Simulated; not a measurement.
# Sn2Sc3S8Na, a composed functional: a self-consistent calculation at fixed positions

Program: an electronic-structure code (development build), plane waves with its own PAW datasets. The cell is a known structure type with other elements put in, then strained and with its atoms displaced. It was generated, and needn't be a real material.

## Input

Lengths are in Å, energies in eV and positions fractional. Keys for the starting density, mixing and convergence are left out.

```yaml
crystal:
  lattice:
    - [3.90995, 6.685678, -0.023697]
    - [-3.966857, 6.718534, -0.017598]
    - [-0.004885, -0.019096, 6.234836]
  atoms:
    - { symbol: Sn, position: [0.669647, 0.66946, 0.391963] }
    - { symbol: Sn, position: [0.325303, 0.33801, 0.603453] }
    - { symbol: Sc, position: [0.506756, 0.499907, 0.007141] }
    - { symbol: Sc, position: [0.996299, 0.505165, 0.99289] }
    - { symbol: Sc, position: [0.503431, 0.996791, 0.000181] }
    - { symbol: S, position: [0.664187, 0.659723, 0.771026] }
    - { symbol: S, position: [0.336456, 0.336127, 0.23305] }
    - { symbol: S, position: [0.357306, 0.823548, 0.230987] }
    - { symbol: S, position: [0.81964, 0.355291, 0.230251] }
    - { symbol: S, position: [0.830876, 0.825247, 0.241691] }
    - { symbol: S, position: [0.189808, 0.17236, 0.773696] }
    - { symbol: S, position: [0.179215, 0.638537, 0.763779] }
    - { symbol: S, position: [0.644226, 0.18183, 0.757939] }
    - { symbol: Na, position: [0.992323, 0.00503, 0.499014] }
kpoints:
  mp_grid: { grid: [3, 3, 3], shift: [0.0, 0.0, 0.5] }
magnetization:
  spin_polarized: false
scf:
  occupations: { method: fermi_dirac }
  lower_state_search: "off"
hamiltonian:
  pseudopotentials: { kind: paw }
  xc: { exchange: b88, correlation: lda }
basis:
  ecutwfc: 420
```

## Result

- Free energy: -27585.9912 eV per cell, -1970.4279 eV per atom (its zero depends on the PAW datasets)
- Energy extrapolated to zero smearing: -27585.8803 eV per cell
- Valence electrons: 118
- k-points at the start of the run: 14
- Spin: not polarised

Electrons near each atom are the smooth valence density's integral over a sphere (radii in Å: Sn 1.40, Sc 1.40, S 1.32, Na 1.40). The spheres may overlap, only waves up to 11 Å⁻¹ are summed, and the values aren't ionic charges.

| Atom | Electrons |
|---|---|
| Sn 1 | 12.64 |
| Sn 2 | 12.71 |
| Sc 3 | 9.58 |
| Sc 4 | 9.53 |
| Sc 5 | 9.53 |
| S 6 | 5.52 |
| S 7 | 5.52 |
| S 8 | 5.49 |
| S 9 | 5.49 |
| S 10 | 5.48 |
| S 11 | 5.53 |
| S 12 | 5.53 |
| S 13 | 5.47 |
| Na 14 | 8.22 |

Long-wave Fourier components of the smooth valence density, as its integral over the cell times exp(-iG·r), in electrons:

| h k l | d, Å | Re | Im |
|---|---|---|---|
| 0 1 0 | 6.816 | -16.3 | 0.30 |
| 1 0 0 | 6.766 | -15.6 | 0.87 |
| 1 1 0 | 6.702 | -15.9 | 0.24 |
| 0 0 1 | 6.235 | 5.16 | -0.36 |
| 0 1 -1 | 4.604 | -20.7 | 0.98 |
| 0 1 1 | 4.596 | 4.90 | -0.02 |
| 1 0 -1 | 4.595 | -21.3 | -0.29 |
| 1 1 -1 | 4.579 | 4.74 | -0.61 |
| 1 0 1 | 4.575 | 4.69 | 0.79 |
| 1 1 1 | 4.551 | -19.6 | -2.27 |
| 1 -1 0 | 3.938 | 19.6 | 0.26 |
| 1 2 0 | 3.900 | 19.4 | -0.91 |
| 2 1 0 | 3.872 | 19.4 | 2.39 |
| 0 2 0 | 3.408 | 6.83 | -0.27 |

This state isn't known to be the ground state.
